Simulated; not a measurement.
# Sm8Cd8, PBE: a self-consistent calculation at fixed positions

Program: an electronic-structure code (development build), plane waves with its own PAW datasets. The cell is strained, with displaced atoms. It was generated, and needn't be a real material.

## Input

Lengths are in Å, energies in eV and positions fractional. Keys for the starting density, mixing and convergence are left out.

```yaml
crystal:
  lattice:
    - [7.437332, 3.80633, 0.065565]
    - [0.109199, 7.394262, -0.087519]
    - [0.054725, -3.78465, 7.44388]
  atoms:
    - { symbol: Sm, position: [0.232195, 0.248763, 0.272764] }
    - { symbol: Sm, position: [0.229303, 0.759517, 0.266148] }
    - { symbol: Sm, position: [0.752891, 0.016295, 0.248295] }
    - { symbol: Sm, position: [0.786514, 0.201856, 0.76068] }
    - { symbol: Sm, position: [0.762215, 0.498216, 0.229286] }
    - { symbol: Sm, position: [0.788521, 0.685759, 0.722692] }
    - { symbol: Sm, position: [0.258425, 0.051022, 0.745032] }
    - { symbol: Sm, position: [0.230281, 0.517067, 0.793047] }
    - { symbol: Cd, position: [0.002937, 0.934415, 0.975772] }
    - { symbol: Cd, position: [0.015037, 0.49987, 0.0426] }
    - { symbol: Cd, position: [0.521721, 0.052067, 0.522438] }
    - { symbol: Cd, position: [0.509488, 0.205929, 0.996283] }
    - { symbol: Cd, position: [0.473632, 0.542466, 0.529593] }
    - { symbol: Cd, position: [0.513752, 0.724262, 0.024152] }
    - { symbol: Cd, position: [0.005849, 0.217728, 0.513821] }
    - { symbol: Cd, position: [0.019994, 0.739141, 0.531277] }
kpoints:
  mp_grid: { grid: [3, 3, 3], shift: [0.0, 0.0, 0.0] }
magnetization:
  spin_polarized: false
scf:
  occupations: { method: fermi_dirac }
  lower_state_search: "off"
hamiltonian:
  pseudopotentials: { kind: paw }
  xc: pbe
basis:
  ecutwfc: 420
```

## Result

- Free energy: -131957.4166 eV per cell, -8247.3385 eV per atom (its zero depends on the PAW datasets)
- Energy extrapolated to zero smearing: -131954.3343 eV per cell
- Valence electrons: 288
- k-points at the start of the run: 14
- Spin: not polarised

Electrons near each atom are the smooth valence density's integral over a sphere (radii in Å: Sm 1.40, Cd 1.40). The spheres may overlap, only waves up to 11 Å⁻¹ are summed, and the values aren't ionic charges.

| Atom | Electrons |
|---|---|
| Sm 1 | 13.73 |
| Sm 2 | 13.78 |
| Sm 3 | 13.75 |
| Sm 4 | 13.79 |
| Sm 5 | 13.77 |
| Sm 6 | 13.78 |
| Sm 7 | 13.83 |
| Sm 8 | 13.89 |
| Cd 9 | 19.03 |
| Cd 10 | 18.99 |
| Cd 11 | 18.87 |
| Cd 12 | 18.88 |
| Cd 13 | 18.81 |
| Cd 14 | 18.85 |
| Cd 15 | 19.05 |
| Cd 16 | 18.94 |

Long-wave Fourier components of the smooth valence density, as its integral over the cell times exp(-iG·r), in electrons:

| h k l | d, Å | Re | Im |
|---|---|---|---|
| 0 0 1 | 7.396 | 0.25 | 6.43 |
| 1 0 0 | 7.378 | 12.7 | -3.44 |
| 1 1 -1 | 6.114 | 1.08 | 2.35 |
| 1 1 0 | 6.076 | -2.22 | 13.7 |
| 0 1 -1 | 6.052 | -7.68 | 1.66 |
| 0 1 0 | 5.898 | 1.54 | 2.13 |
| 1 0 1 | 5.304 | 0.04 | 6.55 |
| 1 0 -1 | 5.146 | -2.12 | 2.41 |
| 2 1 0 | 4.010 | 5.35 | 4.78 |
| 0 1 -2 | 4.002 | -8.56 | -4.57 |
| 2 1 -1 | 3.986 | 8.68 | 13.3 |
| 1 1 -2 | 3.985 | 16.3 | -0.10 |
| 1 1 1 | 3.953 | -10.5 | 7.07 |
| 1 -1 1 | 3.934 | 0.03 | 2.23 |

This state isn't known to be the ground state.
